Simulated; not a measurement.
# RbF3V, HSE06: a self-consistent calculation at fixed positions

Program: an electronic-structure code (development build), plane waves with its own PAW datasets. The cell is strained, with displaced atoms. It was generated, and needn't be a real material.

## Input

Lengths are in Å, energies in eV and positions fractional. Keys for the starting density, mixing and convergence are left out.

```yaml
crystal:
  lattice:
    - [4.196769, -0.180872, 0.02592]
    - [-0.180872, 4.18622, -0.033208]
    - [0.02592, -0.033208, 4.297409]
  atoms:
    - { symbol: Rb, position: [0.999982, 0.996777, 0.997131] }
    - { symbol: F, position: [0.508061, 0.488985, 0.00134] }
    - { symbol: F, position: [0.999345, 0.495654, 0.500232] }
    - { symbol: F, position: [0.490517, 0.993517, 0.493457] }
    - { symbol: V, position: [0.503931, 0.486346, 0.501796], spin: 2.0 }
kpoints:
  mp_grid: { grid: [4, 4, 4], shift: [0, 0, 0] }
magnetization:
  spin_polarized: true
scf:
  occupations: { method: fermi_dirac, width: 0.1302 }
hamiltonian:
  pseudopotentials: { kind: paw }
  xc: hse06
basis:
  ecutwfc: 420
```

## Result

- Free energy: -8611.9961 eV per cell, -1722.3992 eV per atom (its zero depends on the PAW datasets)
- Energy extrapolated to zero smearing: -8611.9961 eV per cell
- Valence electrons: 43
- k-points at the start of the run: 36
- Spin: collinear
- Total spin moment of the cell: about 3.0 μB

Electrons near each atom are the smooth valence density's integral over a sphere (radii in Å: Rb 1.40, F 0.96, V 1.40). The spheres may overlap, only waves up to 11 Å⁻¹ are summed, and the values aren't ionic charges. The spin moments are the program's own, from other spheres that don't overlap.

| Atom | Electrons | Spin moment, μB |
|---|---|---|
| Rb 1 | 7.48 | 0.00 |
| F 2 | 6.76 | 0.02 |
| F 3 | 6.77 | 0.03 |
| F 4 | 6.77 | 0.03 |
| V 5 | 12.10 | 2.27 |

Long-wave Fourier components of the smooth valence density, as its integral over the cell times exp(-iG·r), in electrons:

| h k l | d, Å | Re | Im |
|---|---|---|---|
| 0 0 1 | 4.297 | -10.5 | -0.08 |
| 1 0 0 | 4.185 | -10.4 | 0.22 |
| 0 1 0 | 4.174 | -10.4 | -1.09 |
| 1 -1 0 | 3.091 | 7.14 | -1.69 |
| 0 1 -1 | 3.017 | 7.01 | 0.56 |
| 1 0 1 | 3.015 | 7.01 | 0.65 |
| 1 0 -1 | 2.981 | 6.95 | 0.12 |
| 0 1 1 | 2.972 | 6.92 | 0.13 |
| 1 1 0 | 2.836 | 6.55 | -0.04 |
| 1 -1 1 | 2.533 | 10.8 | 0.44 |
| 1 -1 -1 | 2.487 | 10.6 | -0.15 |
| 1 1 -1 | 2.370 | 10.0 | 0.06 |
| 1 1 1 | 2.364 | 9.96 | 0.61 |
| 0 0 2 | 2.148 | 21.6 | 0.20 |

This state isn't known to be the ground state. A hybrid can settle in a wrong state on a partly filled d or f shell, so these values are doubtful.
